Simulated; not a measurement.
# S6P2Sc2, a composed functional: a self-consistent calculation at fixed positions

Program: an electronic-structure code (development build), plane waves with its own PAW datasets. The cell is a known structure type with other elements put in, at an estimated volume. It was generated, and needn't be a real material.

## Input

Lengths are in Å, energies in eV and positions fractional. Keys for the starting density, mixing and convergence are left out.

```yaml
crystal:
  lattice:
    - [5.616751, 3.506336, 0.0]
    - [5.616751, -3.506336, 0.0]
    - [1.573061, -3.506336, -5.398264]
  atoms:
    - { symbol: S, position: [0.1818, 0.1349, 0.0469] }
    - { symbol: S, position: [0.8182, 0.8651, 0.9531] }
    - { symbol: P, position: [0.3455, 0.937, 0.4085] }
    - { symbol: P, position: [0.6545, 0.063, 0.5915] }
    - { symbol: S, position: [0.279, 0.221, 0.5] }
    - { symbol: S, position: [0.721, 0.779, 0.5] }
    - { symbol: S, position: [0.2905, 0.6485, 0.642] }
    - { symbol: S, position: [0.7095, 0.3515, 0.358] }
    - { symbol: Sc, position: [0.2715, 0.7285, 0.0] }
    - { symbol: Sc, position: [0.7285, 0.2715, 0.0] }
kpoints:
  mp_grid: { grid: [2, 2, 2], shift: [0, 0, 0] }
magnetization:
  spin_polarized: false
scf:
  occupations: { method: fermi_dirac }
hamiltonian:
  pseudopotentials: { kind: paw }
  xc:
    exchange: pbe
    correlation: pbe
    exx: { coeff: 0.217, omega: 0.126 }
basis:
  ecutwfc: 420
```

## Result

The hybrid ran on the mesh above. Its free energy and density were then corrected to a 3×4×4 mesh, by adding the change that a PBE run showed between the two meshes.

- Free energy: -11202.9490 eV per cell, -1120.2949 eV per atom (its zero depends on the PAW datasets)
- Valence electrons: 68
- k-points at the start of the run: 6
- Spin: not polarised

Electrons near each atom are the smooth valence density's integral over a sphere (radii in Å: S 1.32, P 1.39, Sc 1.40). The spheres may overlap, only waves up to 11 Å⁻¹ are summed, and the values aren't ionic charges.

| Atom | Electrons |
|---|---|
| S 1 | 5.57 |
| S 2 | 5.57 |
| P 3 | 5.59 |
| P 4 | 5.59 |
| S 5 | 5.54 |
| S 6 | 5.54 |
| S 7 | 5.54 |
| S 8 | 5.54 |
| Sc 9 | 9.40 |
| Sc 10 | 9.40 |

Long-wave Fourier components of the smooth valence density, as its integral over the cell times exp(-iG·r), in electrons:

| h k l | d, Å | Re | Im |
|---|---|---|---|
| 0 1 1 | 5.530 | -6.65 | 0.00 |
| 1 0 0 | 5.530 | -6.65 | 0.00 |
| 0 0 1 | 5.398 | 5.62 | 0.00 |
| 1 1 0 | 5.393 | 11.9 | 0.00 |
| 0 1 0 | 4.861 | 5.78 | 0.00 |
| 1 0 -1 | 4.861 | 5.78 | 0.00 |
| 1 1 1 | 4.495 | 9.64 | 0.00 |
| 1 -1 -1 | 3.506 | -1.92 | 0.00 |
| 1 1 -1 | 3.372 | 20.4 | 0.00 |
| 0 1 2 | 3.302 | 5.67 | 0.00 |
| 1 0 1 | 3.302 | 5.67 | 0.00 |
| 1 2 1 | 3.299 | -8.90 | 0.00 |
| 2 1 0 | 3.299 | -8.89 | 0.00 |
| 1 -1 0 | 2.941 | -8.04 | 0.00 |

This state isn't known to be the ground state.
